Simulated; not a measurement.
# Ru4Se8, r2SCAN: a self-consistent calculation at fixed positions

Program: an electronic-structure code (development build), plane waves with its own PAW datasets. The cell matches entry 1539207 of the Crystallography Open Database, at 0.972 times its volume per atom.

## Input

Lengths are in Å, energies in eV and positions fractional. Keys for the starting density, mixing and convergence are left out.

```yaml
crystal:
  lattice:
    - [5.865427, 0.0, 0.0]
    - [0.0, 5.865427, 0.0]
    - [0.0, 0.0, 5.865427]
  atoms:
    - { symbol: Ru, position: [0.0, 0.0, 0.0] }
    - { symbol: Ru, position: [0.5, 0.0, 0.5] }
    - { symbol: Ru, position: [0.5, 0.5, 0.0] }
    - { symbol: Ru, position: [0.0, 0.5, 0.5] }
    - { symbol: Se, position: [0.38, 0.38, 0.38] }
    - { symbol: Se, position: [0.12, 0.62, 0.88] }
    - { symbol: Se, position: [0.88, 0.12, 0.62] }
    - { symbol: Se, position: [0.62, 0.88, 0.12] }
    - { symbol: Se, position: [0.62, 0.62, 0.62] }
    - { symbol: Se, position: [0.88, 0.38, 0.12] }
    - { symbol: Se, position: [0.12, 0.88, 0.38] }
    - { symbol: Se, position: [0.38, 0.12, 0.88] }
kpoints:
  mp_grid: { grid: [3, 3, 3], shift: [0.5, 0.5, 0.5] }
magnetization:
  spin_polarized: false
scf:
  occupations: { method: gaussian, width: 0.0146 }
  lower_state_search: "off"
hamiltonian:
  pseudopotentials: { kind: paw }
  xc: r2scan
basis:
  ecutwfc: 500
```

## Result

- Free energy: -67393.8377 eV per cell, -5616.1531 eV per atom (its zero depends on the PAW datasets)
- Energy extrapolated to zero smearing: -67393.8377 eV per cell
- Valence electrons: 192
- k-points at the start of the run: 4
- Spin: not polarised

Electrons near each atom are the smooth valence density's integral over a sphere (radii in Å: Ru 1.40, Se 1.40). The spheres may overlap, only waves up to 11 Å⁻¹ are summed, and the values aren't ionic charges.

| Atom | Electrons |
|---|---|
| Ru 1 | 15.52 |
| Ru 2 | 15.52 |
| Ru 3 | 15.52 |
| Ru 4 | 15.52 |
| Se 5 | 15.34 |
| Se 6 | 15.34 |
| Se 7 | 15.34 |
| Se 8 | 15.34 |
| Se 9 | 15.34 |
| Se 10 | 15.34 |
| Se 11 | 15.34 |
| Se 12 | 15.34 |

Long-wave Fourier components of the smooth valence density, as its integral over the cell times exp(-iG·r), in electrons:

| h k l | d, Å | Re | Im |
|---|---|---|---|
| 1 1 1 | 3.386 | 6.85 | 0.00 |
| 1 1 -1 | 3.386 | 6.85 | 0.00 |
| 1 -1 1 | 3.386 | 6.85 | 0.00 |
| 1 -1 -1 | 3.386 | 6.85 | 0.00 |
| 0 0 2 | 2.933 | 43.4 | 0.00 |
| 0 2 0 | 2.933 | 43.4 | 0.00 |
| 2 0 0 | 2.933 | 43.4 | 0.00 |
| 0 2 1 | 2.623 | 53.9 | 0.00 |
| 0 2 -1 | 2.623 | -53.9 | 0.00 |
| 1 0 2 | 2.623 | 53.9 | 0.00 |
| 1 0 -2 | 2.623 | -53.9 | 0.00 |
| 2 1 0 | 2.623 | 53.9 | 0.00 |
| 2 -1 0 | 2.623 | -53.9 | 0.00 |
| 1 1 2 | 2.395 | -36.7 | 0.00 |

This state isn't known to be the ground state.
